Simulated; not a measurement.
# W2Eu2O8, r2SCAN: a self-consistent calculation at fixed positions

Program: an electronic-structure code (development build), plane waves with its own PAW datasets. The cell matches entry 1561850 of the Crystallography Open Database, at 1.002 times its volume per atom.

## Input

Lengths are in Å, energies in eV and positions fractional. Keys for the starting density, mixing and convergence are left out.

```yaml
crystal:
  lattice:
    - [0.0, 5.418518, 0.0]
    - [5.418518, 0.0, 0.0]
    - [2.709259, 2.709259, -5.979134]
  atoms:
    - { symbol: W, position: [0.375, 0.125, 0.75] }
    - { symbol: W, position: [0.625, 0.875, 0.25] }
    - { symbol: Eu, position: [0.875, 0.625, 0.75] }
    - { symbol: Eu, position: [0.125, 0.375, 0.25] }
    - { symbol: O, position: [0.2206, 0.346, 0.5866] }
    - { symbol: O, position: [0.846, 0.1928, 0.0866] }
    - { symbol: O, position: [0.6928, 0.0674, 0.5866] }
    - { symbol: O, position: [0.5674, 0.7206, 0.0866] }
    - { symbol: O, position: [0.7794, 0.654, 0.4134] }
    - { symbol: O, position: [0.154, 0.8072, 0.9134] }
    - { symbol: O, position: [0.3072, 0.9326, 0.4134] }
    - { symbol: O, position: [0.4326, 0.2794, 0.9134] }
kpoints:
  mp_grid: { grid: [4, 4, 3], shift: [0.5, 0.5, 0.5] }
magnetization:
  spin_polarized: false
scf:
  occupations: { method: fermi_dirac }
  lower_state_search: standard
hamiltonian:
  pseudopotentials: { kind: paw }
  xc: r2scan
basis:
  ecutwfc: 500
```

## Result

- Free energy: -42901.7902 eV per cell, -3575.1492 eV per atom (its zero depends on the PAW datasets)
- Energy extrapolated to zero smearing: -42901.6084 eV per cell
- Valence electrons: 110
- k-points at the start of the run: 24
- Spin: not polarised

Electrons near each atom are the smooth valence density's integral over a sphere (radii in Å: W 1.40, Eu 1.40, O 0.95). The spheres may overlap, only waves up to 11 Å⁻¹ are summed, and the values aren't ionic charges.

| Atom | Electrons |
|---|---|
| W 1 | 14.11 |
| W 2 | 14.11 |
| Eu 3 | 14.68 |
| Eu 4 | 14.68 |
| O 5 | 5.82 |
| O 6 | 5.82 |
| O 7 | 5.82 |
| O 8 | 5.82 |
| O 9 | 5.82 |
| O 10 | 5.82 |
| O 11 | 5.82 |
| O 12 | 5.82 |

Long-wave Fourier components of the smooth valence density, as its integral over the cell times exp(-iG·r), in electrons:

| h k l | d, Å | Re | Im |
|---|---|---|---|
| 0 1 0 | 4.936 | 1.70 | 0.00 |
| 0 1 1 | 4.936 | 1.69 | 0.00 |
| 1 0 0 | 4.936 | -1.69 | 0.00 |
| 1 0 1 | 4.936 | 1.67 | 0.00 |
| 1 1 0 | 3.226 | -37.1 | 0.00 |
| 1 1 2 | 3.226 | 37.1 | 0.00 |
| 1 -1 1 | 3.226 | 37.1 | 0.00 |
| 1 -1 -1 | 3.226 | -37.1 | 0.00 |
| 0 1 2 | 3.211 | -3.97 | 0.00 |
| 0 1 -1 | 3.211 | -3.97 | 0.00 |
| 1 0 2 | 3.211 | 3.99 | 0.00 |
| 1 0 -1 | 3.211 | -3.98 | 0.00 |
| 0 0 2 | 2.990 | -16.9 | 0.00 |
| 0 2 1 | 2.709 | 10.9 | 0.00 |

This state isn't known to be the ground state.
